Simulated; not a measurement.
# C6Pb2TeMg, a composed functional: a self-consistent calculation at fixed positions

Program: an electronic-structure code (development build), plane waves with its own PAW datasets. The cell is a known structure type with other elements put in, then strained and with its atoms displaced. It was generated, and needn't be a real material.

## Input

Lengths are in Å, energies in eV and positions fractional. Keys for the starting density, mixing and convergence are left out.

```yaml
crystal:
  lattice:
    - [0.015885, 4.077542, 4.074818]
    - [4.148211, -0.001841, 4.092544]
    - [4.153367, 4.100425, -0.006998]
  atoms:
    - { symbol: C, position: [0.731065, 0.267168, 0.266027] }
    - { symbol: C, position: [0.277703, 0.73078, 0.258099] }
    - { symbol: C, position: [0.25782, 0.724761, 0.755696] }
    - { symbol: C, position: [0.747458, 0.250694, 0.746384] }
    - { symbol: C, position: [0.273527, 0.266914, 0.74198] }
    - { symbol: C, position: [0.758113, 0.759027, 0.240698] }
    - { symbol: Pb, position: [0.23822, 0.246271, 0.250771] }
    - { symbol: Pb, position: [0.779962, 0.746136, 0.744559] }
    - { symbol: Te, position: [0.504636, 0.494058, 0.500012] }
    - { symbol: Mg, position: [0.997943, 0.9886, 0.004104] }
kpoints:
  mp_grid: { grid: [2, 2, 2], shift: [0, 0, 0] }
magnetization:
  spin_polarized: false
scf:
  occupations: { method: gaussian, width: 0.0244 }
hamiltonian:
  pseudopotentials: { kind: paw }
  xc:
    exchange: hjs_pbesol
    correlation: pbesol
    exx: { coeff: 0.211, omega: 0.224 }
basis:
  ecutwfc: 420
```

## Result

The hybrid ran on the mesh above. Its free energy and density were then corrected to a 4×4×4 mesh, by adding the change that a PBEsol run showed between the two meshes.

- Free energy: -33876.0203 eV per cell, -3387.6020 eV per atom (its zero depends on the PAW datasets)
- Valence electrons: 78
- k-points at the start of the run: 8
- Spin: not polarised

Electrons near each atom are the smooth valence density's integral over a sphere (radii in Å: C 1.06, Pb 1.40, Te 1.40, Mg 1.40). The spheres may overlap, only waves up to 11 Å⁻¹ are summed, and the values aren't ionic charges.

| Atom | Electrons |
|---|---|
| C 1 | 3.59 |
| C 2 | 3.59 |
| C 3 | 3.50 |
| C 4 | 3.52 |
| C 5 | 3.63 |
| C 6 | 3.47 |
| Pb 7 | 11.85 |
| Pb 8 | 11.86 |
| Te 9 | 15.70 |
| Mg 10 | 9.96 |

Long-wave Fourier components of the smooth valence density, as its integral over the cell times exp(-iG·r), in electrons:

| h k l | d, Å | Re | Im |
|---|---|---|---|
| 0 0 1 | 4.755 | -4.71 | -0.21 |
| 0 1 0 | 4.747 | -5.32 | 0.10 |
| 1 1 1 | 4.744 | -7.67 | 0.48 |
| 1 0 0 | 4.720 | -2.60 | 0.37 |
| 0 1 1 | 4.143 | 6.41 | 0.41 |
| 1 0 1 | 4.090 | 6.52 | 0.45 |
| 1 1 0 | 4.087 | 6.58 | 2.73 |
| 1 1 2 | 2.918 | 26.2 | 0.48 |
| 1 2 1 | 2.913 | 26.2 | 2.40 |
| 1 0 -1 | 2.906 | 25.9 | -1.05 |
| 1 -1 0 | 2.903 | 26.1 | -1.68 |
| 0 1 -1 | 2.900 | 26.0 | 1.88 |
| 2 1 1 | 2.882 | 25.6 | 0.92 |
| 1 2 2 | 2.496 | 0.05 | 0.33 |

This state isn't known to be the ground state.
